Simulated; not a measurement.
# Sc2, a composed functional: a self-consistent calculation at fixed positions

Program: an electronic-structure code (development build), plane waves with its own PAW datasets. The system is an isolated atom, molecule or cluster in a periodic box.

## Input

Lengths are in Å, energies in eV and positions fractional. Keys for the starting density, mixing and convergence are left out.

```yaml
crystal:
  lattice:
    - [11.306845, 0.0, 0.0]
    - [0.0, 10.64034, 0.0]
    - [0.0, 0.0, 14.642885]
  atoms:
    - { symbol: Sc, position: [0.456083, 0.457763, 0.689703] }
    - { symbol: Sc, position: [0.493536, 0.375206, 0.97305] }
kpoints:
  mp_grid: { grid: [1, 1, 1], shift: [0.0, 0.0, 0.0] }
magnetization:
  spin_polarized: false
scf:
  occupations: { method: fermi_dirac }
  lower_state_search: "off"
hamiltonian:
  pseudopotentials: { kind: paw }
  xc:
    exchange: { pbe: { weight: 1.0, kappa: 0.888, mu: 0.2491 } }
    correlation: lyp
basis:
  ecutwfc: 420
```

## Result

- Free energy: -4285.2324 eV per cell, -2142.6162 eV per atom (its zero depends on the PAW datasets)
- Energy extrapolated to zero smearing: -4284.9295 eV per cell
- Valence electrons: 22
- k-points at the start of the run: 1
- Spin: not polarised

Electrons near each atom are the smooth valence density's integral over a sphere (radii in Å: Sc 1.40). The spheres may overlap, only waves up to 11 Å⁻¹ are summed, and the values aren't ionic charges.

| Atom | Electrons |
|---|---|
| Sc 1 | 9.21 |
| Sc 2 | 9.21 |

Long-wave Fourier components of the smooth valence density, as its integral over the cell times exp(-iG·r), in electrons:

| h k l | d, Å | Re | Im |
|---|---|---|---|
| 0 0 1 | 14.643 | 6.54 | 11.7 |
| 1 0 0 | 11.307 | -20.3 | -3.24 |
| 0 1 0 | 10.640 | -17.2 | -9.94 |
| 1 0 1 | 8.949 | -3.71 | -10.1 |
| 1 0 -1 | 8.949 | -8.91 | 11.3 |
| 0 1 1 | 8.608 | 0.22 | -16.1 |
| 0 1 -1 | 8.608 | -7.03 | 4.17 |
| 1 1 0 | 7.749 | 14.9 | 12.2 |
| 1 -1 0 | 7.749 | 16.9 | -6.48 |
| 0 0 2 | 7.321 | 2.05 | -3.36 |
| 1 1 1 | 6.849 | -2.37 | 13.7 |
| 1 1 -1 | 6.849 | 9.06 | -3.58 |
| 1 -1 1 | 6.849 | 4.39 | 3.65 |
| 1 -1 -1 | 6.849 | 2.38 | -16.3 |

This state isn't known to be the ground state.
